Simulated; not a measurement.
# I16Sr4, PBE: a self-consistent calculation at fixed positions

Program: an electronic-structure code (development build), plane waves with its own PAW datasets. The cell is disordered. It was generated, and needn't be a real material.

## Input

Lengths are in Å, energies in eV and positions fractional. Keys for the starting density, mixing and convergence are left out.

```yaml
crystal:
  lattice:
    - [8.322475, -1.474119, -4.850815]
    - [1.568449, 11.11975, -0.426426]
    - [1.457614, 2.006058, 8.266108]
  atoms:
    - { symbol: I, position: [0.114562, 0.681038, 0.71453] }
    - { symbol: I, position: [0.327401, 0.589558, 0.447454] }
    - { symbol: I, position: [0.832795, 0.519292, 0.759444] }
    - { symbol: I, position: [0.890889, 0.173325, 0.873239] }
    - { symbol: I, position: [0.645458, 0.918634, 0.868841] }
    - { symbol: I, position: [0.134113, 0.777876, 0.065799] }
    - { symbol: I, position: [0.274239, 0.947512, 0.737922] }
    - { symbol: I, position: [0.601261, 0.499222, 0.971333] }
    - { symbol: I, position: [0.244653, 0.115066, 0.174879] }
    - { symbol: I, position: [0.482459, 0.863705, 0.158223] }
    - { symbol: I, position: [0.718892, 0.81443, 0.568436] }
    - { symbol: I, position: [0.580762, 0.110408, 0.483926] }
    - { symbol: I, position: [0.430156, 0.393427, 0.242392] }
    - { symbol: I, position: [0.541979, 0.162041, 0.062812] }
    - { symbol: I, position: [0.543473, 0.331185, 0.677472] }
    - { symbol: I, position: [0.794271, 0.347816, 0.473369] }
    - { symbol: Sr, position: [0.0423, 0.378412, 0.224073] }
    - { symbol: Sr, position: [0.839762, 0.680362, 0.272885] }
    - { symbol: Sr, position: [0.191376, 0.345991, 0.759725] }
    - { symbol: Sr, position: [0.924939, 0.027694, 0.348897] }
kpoints:
  mp_grid: { grid: [2, 2, 3], shift: [0.5, 0.5, 0.0] }
magnetization:
  spin_polarized: false
scf:
  occupations: { method: fermi_dirac, width: 0.0174 }
  lower_state_search: "off"
hamiltonian:
  pseudopotentials: { kind: paw }
  xc: pbe
basis:
  ecutwfc: 420
```

## Result

- Free energy: -134389.8709 eV per cell, -6719.4935 eV per atom (its zero depends on the PAW datasets)
- Energy extrapolated to zero smearing: -134389.8635 eV per cell
- Valence electrons: 312
- k-points at the start of the run: 6
- Spin: not polarised

Electrons near each atom are the smooth valence density's integral over a sphere (radii in Å: I 1.40, Sr 1.40). The spheres may overlap, only waves up to 11 Å⁻¹ are summed, and the values aren't ionic charges.

| Atom | Electrons |
|---|---|
| I 1 | 15.02 |
| I 2 | 14.99 |
| I 3 | 15.02 |
| I 4 | 15.03 |
| I 5 | 14.99 |
| I 6 | 15.00 |
| I 7 | 15.01 |
| I 8 | 15.01 |
| I 9 | 15.02 |
| I 10 | 14.99 |
| I 11 | 14.99 |
| I 12 | 14.97 |
| I 13 | 15.03 |
| I 14 | 15.04 |
| I 15 | 14.98 |
| I 16 | 15.05 |
| Sr 17 | 7.88 |
| Sr 18 | 7.88 |
| Sr 19 | 7.86 |
| Sr 20 | 7.85 |

Long-wave Fourier components of the smooth valence density, as its integral over the cell times exp(-iG·r), in electrons:

| h k l | d, Å | Re | Im |
|---|---|---|---|
| 0 1 0 | 10.938 | 0.61 | -12.1 |
| 1 0 0 | 9.037 | -38.7 | 17.3 |
| 0 0 1 | 7.812 | 7.51 | 13.3 |
| 1 0 -1 | 7.447 | 23.0 | -32.7 |
| 1 1 0 | 7.239 | 5.22 | 15.7 |
| 0 1 1 | 7.183 | 9.08 | -6.22 |
| 1 -1 0 | 6.723 | -29.5 | -26.6 |
| 1 -1 -1 | 6.659 | -6.03 | 7.89 |
| 0 1 -1 | 5.764 | 29.9 | 7.63 |
| 1 1 -1 | 5.752 | -6.41 | -24.6 |
| 0 2 0 | 5.469 | -0.78 | 15.9 |
| 0 2 1 | 5.058 | -8.28 | 5.07 |
| 1 0 1 | 5.049 | -27.4 | 3.02 |
| 1 1 1 | 4.957 | 1.64 | -15.7 |

This state isn't known to be the ground state.
